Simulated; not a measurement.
# PrO3Ba, PBEsol +U with spin-orbit coupling: a self-consistent calculation at fixed positions

Program: an electronic-structure code (development build), plane waves with its own PAW datasets. The cell is a known structure type with other elements put in, at an estimated volume. It was generated, and needn't be a real material.

## Input

Lengths are in Å, energies in eV and positions fractional. Keys for the starting density, mixing and convergence are left out.

```yaml
crystal:
  lattice:
    - [4.56948082, 0.0, 0.0]
    - [0.0, 4.56948082, 0.0]
    - [0.0, 0.0, 4.56948082]
  atoms:
    - { symbol: Pr, position: [0.0, 0.0, 0.0] }
    - { symbol: O, position: [0.5, 0.0, 0.0] }
    - { symbol: O, position: [0.0, 0.5, 0.0] }
    - { symbol: O, position: [0.0, 0.0, 0.5] }
    - { symbol: Ba, position: [0.5, 0.5, 0.5] }
kpoints:
  mp_grid: { grid: [4, 4, 4], shift: [0.5, 0.5, 0.5] }
magnetization:
  noncollinear: true
  spin_orbit: true
scf:
  occupations: { method: fermi_dirac }
hamiltonian:
  pseudopotentials: { kind: paw_fr }
  xc: pbesol
  hubbard:
    projectors: all-electron-ortho-atomic
    sites: [{ species: Pr, l: f, u: 6.18, j: 0.44 }]
basis:
  ecutwfc: 420
```

## Result

- Free energy: -14401.7129 eV per cell, -2880.3426 eV per atom (its zero depends on the PAW datasets)
- Energy extrapolated to zero smearing: -14401.6752 eV per cell
- Valence electrons: 41
- k-points at the start of the run: 32 (the crystal's symmetry wasn't imposed)
- Spin: spinor wavefunctions, with every site's spin moment under 0.01 μB

Electrons near each atom are the smooth valence density's integral over a sphere (radii in Å: Pr 1.40, O 0.95, Ba 1.40). The spheres may overlap, only waves up to 11 Å⁻¹ are summed, and the values aren't ionic charges.

| Atom | Electrons |
|---|---|
| Pr 1 | 10.52 |
| O 2 | 5.58 |
| O 3 | 5.58 |
| O 4 | 5.58 |
| Ba 5 | 7.27 |

Eigenvalues of the Hubbard occupation matrices (spin and orbital together):

- Pr 1 4f: 0.00 0.00 0.02 0.02 0.02 0.02 0.02 0.02 0.04 0.04 0.06 0.06 0.78 0.78

Long-wave Fourier components of the smooth valence density, as its integral over the cell times exp(-iG·r), in electrons:

| h k l | d, Å | Re | Im |
|---|---|---|---|
| 0 0 1 | 4.569 | 8.12 | 0.00 |
| 0 1 0 | 4.569 | 8.12 | 0.00 |
| 1 0 0 | 4.569 | 8.12 | 0.00 |
| 0 1 1 | 3.231 | 5.21 | 0.00 |
| 0 1 -1 | 3.231 | 5.21 | 0.00 |
| 1 0 1 | 3.231 | 5.21 | 0.00 |
| 1 0 -1 | 3.231 | 5.21 | 0.00 |
| 1 1 0 | 3.231 | 5.21 | 0.00 |
| 1 -1 0 | 3.231 | 5.21 | 0.00 |
| 1 1 1 | 2.638 | -10.4 | 0.00 |
| 1 1 -1 | 2.638 | -10.4 | 0.00 |
| 1 -1 1 | 2.638 | -10.4 | 0.00 |
| 1 -1 -1 | 2.638 | -10.4 | 0.00 |
| 0 0 2 | 2.285 | 15.7 | 0.00 |

This state isn't known to be the ground state. An open f shell has many self-consistent states, and a run often ends in a higher one.
